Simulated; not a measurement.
# Cu2O4Ag2, a composed functional: a self-consistent calculation at fixed positions

Program: an electronic-structure code (development build), plane waves with its own PAW datasets. The cell matches entry 3000419 of the Crystallography Open Database, at 0.974 times its volume per atom.

## Input

Lengths are in Å, energies in eV and positions fractional. Keys for the starting density, mixing and convergence are left out.

```yaml
crystal:
  lattice:
    - [3.01287521, 0.0, 0.0]
    - [-1.5064376, 2.60922528, 0.0]
    - [0.0, 0.0, 12.28844626]
  atoms:
    - { symbol: Cu, position: [0.0, 0.0, 0.0] }
    - { symbol: Cu, position: [0.0, 0.0, 0.5] }
    - { symbol: O, position: [0.33333, 0.66667, 0.08333] }
    - { symbol: O, position: [0.66667, 0.33333, 0.58333] }
    - { symbol: O, position: [0.33333, 0.66667, 0.41667] }
    - { symbol: O, position: [0.66667, 0.33333, 0.91667] }
    - { symbol: Ag, position: [0.33333, 0.66667, 0.25] }
    - { symbol: Ag, position: [0.66667, 0.33333, 0.75] }
kpoints:
  mp_grid: { grid: [4, 4, 1], shift: [0, 0, 0] }
magnetization:
  spin_polarized: false
scf:
  occupations: { method: fermi_dirac, width: 0.0118 }
hamiltonian:
  pseudopotentials: { kind: paw }
  xc:
    exchange: pbe
    correlation: pbe
    exx: { coeff: 0.148, omega: 0.157 }
basis:
  ecutwfc: 420
```

## Result

The hybrid ran on the mesh above. Its free energy and density were then corrected to a 7×7×2 mesh, by adding the change that a PBE run showed between the two meshes.

- Free energy: -30694.1329 eV per cell, -3836.7666 eV per atom (its zero depends on the PAW datasets)
- Valence electrons: 100
- k-points at the start of the run: 4
- Spin: not polarised

Electrons near each atom are the smooth valence density's integral over a sphere (radii in Å: Cu 1.40, O 0.95, Ag 1.40). The spheres may overlap, only waves up to 11 Å⁻¹ are summed, and the values aren't ionic charges.

| Atom | Electrons |
|---|---|
| Cu 1 | 19.05 |
| Cu 2 | 19.05 |
| O 3 | 5.61 |
| O 4 | 5.61 |
| O 5 | 5.61 |
| O 6 | 5.61 |
| Ag 7 | 18.16 |
| Ag 8 | 18.16 |

Long-wave Fourier components of the smooth valence density, as the integral over the cell of the density times exp(-iG·r), in electrons:

| h k l | d, Å | Re | Im |
|---|---|---|---|
| 0 0 2 | 6.144 | 12.4 | 0.00 |
| 0 0 4 | 3.072 | 45.9 | 0.00 |
| 0 1 0 | 2.609 | 7.76 | 0.00 |
| 1 0 0 | 2.609 | 7.76 | 0.00 |
| 1 -1 0 | 2.609 | 7.76 | 0.00 |
| 0 1 1 | 2.552 | 25.9 | 0.00 |
| 0 1 -1 | 2.552 | -25.9 | 0.00 |
| 1 0 1 | 2.552 | -25.9 | 0.00 |
| 1 0 -1 | 2.552 | 25.9 | 0.00 |
| 1 -1 1 | 2.552 | 25.9 | 0.00 |
| 1 -1 -1 | 2.552 | -25.9 | 0.00 |
| 0 1 2 | 2.402 | 32.5 | 0.00 |
| 0 1 -2 | 2.402 | 32.5 | 0.00 |
| 1 0 2 | 2.402 | 32.5 | 0.00 |

This state isn't known to be the ground state.
